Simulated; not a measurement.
# Sn2Ge2O6, PBE: a self-consistent calculation at fixed positions

Program: an electronic-structure code (development build), plane waves with its own PAW datasets. The cell is a known structure type with other elements put in, then strained and with its atoms displaced. It was generated, and needn't be a real material.

## Input

Lengths are in Å, energies in eV and positions fractional. Keys for the starting density, mixing and convergence are left out.

```yaml
crystal:
  lattice:
    - [5.406553, -0.050517, -0.087685]
    - [-2.747025, 4.79052, 0.12294]
    - [-2.801346, 1.700639, 5.22708]
  atoms:
    - { symbol: Sn, position: [0.339015, 0.57566, 0.120781] }
    - { symbol: Sn, position: [0.592774, 0.327315, 0.949295] }
    - { symbol: Ge, position: [0.119741, 0.825572, 0.481964] }
    - { symbol: Ge, position: [0.820616, 0.149534, 0.553722] }
    - { symbol: O, position: [0.624245, 0.784182, 0.72446] }
    - { symbol: O, position: [0.212924, 0.015461, 0.743613] }
    - { symbol: O, position: [0.984121, 0.50219, 0.699258] }
    - { symbol: O, position: [0.479439, 0.212318, 0.242844] }
    - { symbol: O, position: [0.804801, 0.974165, 0.267051] }
    - { symbol: O, position: [0.038665, 0.514658, 0.279827] }
kpoints:
  mp_grid: { grid: [4, 4, 4], shift: [0.5, 0.0, 0.5] }
magnetization:
  spin_polarized: false
scf:
  occupations: { method: fermi_dirac }
  lower_state_search: "off"
hamiltonian:
  pseudopotentials: { kind: paw }
  xc: pbe
basis:
  ecutwfc: 420
```

## Result

- Free energy: -24036.7920 eV per cell, -2403.6792 eV per atom (its zero depends on the PAW datasets)
- Energy extrapolated to zero smearing: -24036.7419 eV per cell
- Valence electrons: 92
- k-points at the start of the run: 32
- Spin: not polarised

Electrons near each atom are the smooth valence density's integral over a sphere (radii in Å: Sn 1.40, Ge 1.40, O 0.95). The spheres may overlap, only waves up to 11 Å⁻¹ are summed, and the values aren't ionic charges.

| Atom | Electrons |
|---|---|
| Sn 1 | 12.25 |
| Sn 2 | 12.48 |
| Ge 3 | 13.86 |
| Ge 4 | 13.50 |
| O 5 | 5.68 |
| O 6 | 5.61 |
| O 7 | 5.77 |
| O 8 | 5.80 |
| O 9 | 5.63 |
| O 10 | 5.63 |

Long-wave Fourier components of the smooth valence density, as its integral over the cell times exp(-iG·r), in electrons:

| h k l | d, Å | Re | Im |
|---|---|---|---|
| 0 0 1 | 5.153 | -8.43 | -1.80 |
| 1 -1 -1 | 4.586 | 2.38 | -2.45 |
| 0 1 0 | 4.510 | -0.03 | -2.42 |
| 1 0 0 | 4.452 | 3.26 | 1.51 |
| 0 1 1 | 4.116 | -18.6 | -1.25 |
| 1 0 -1 | 4.014 | -18.6 | -6.09 |
| 1 -1 0 | 3.961 | -12.0 | -1.76 |
| 1 -1 -2 | 3.062 | -23.9 | -9.10 |
| 1 0 1 | 2.959 | -28.5 | -0.89 |
| 0 1 -1 | 2.954 | -17.9 | -11.3 |
| 1 -2 -1 | 2.759 | 23.1 | 0.91 |
| 1 1 0 | 2.717 | 18.4 | 14.6 |
| 2 -1 -1 | 2.702 | 20.3 | 16.7 |
| 0 1 2 | 2.633 | 3.75 | 0.02 |

This state isn't known to be the ground state.
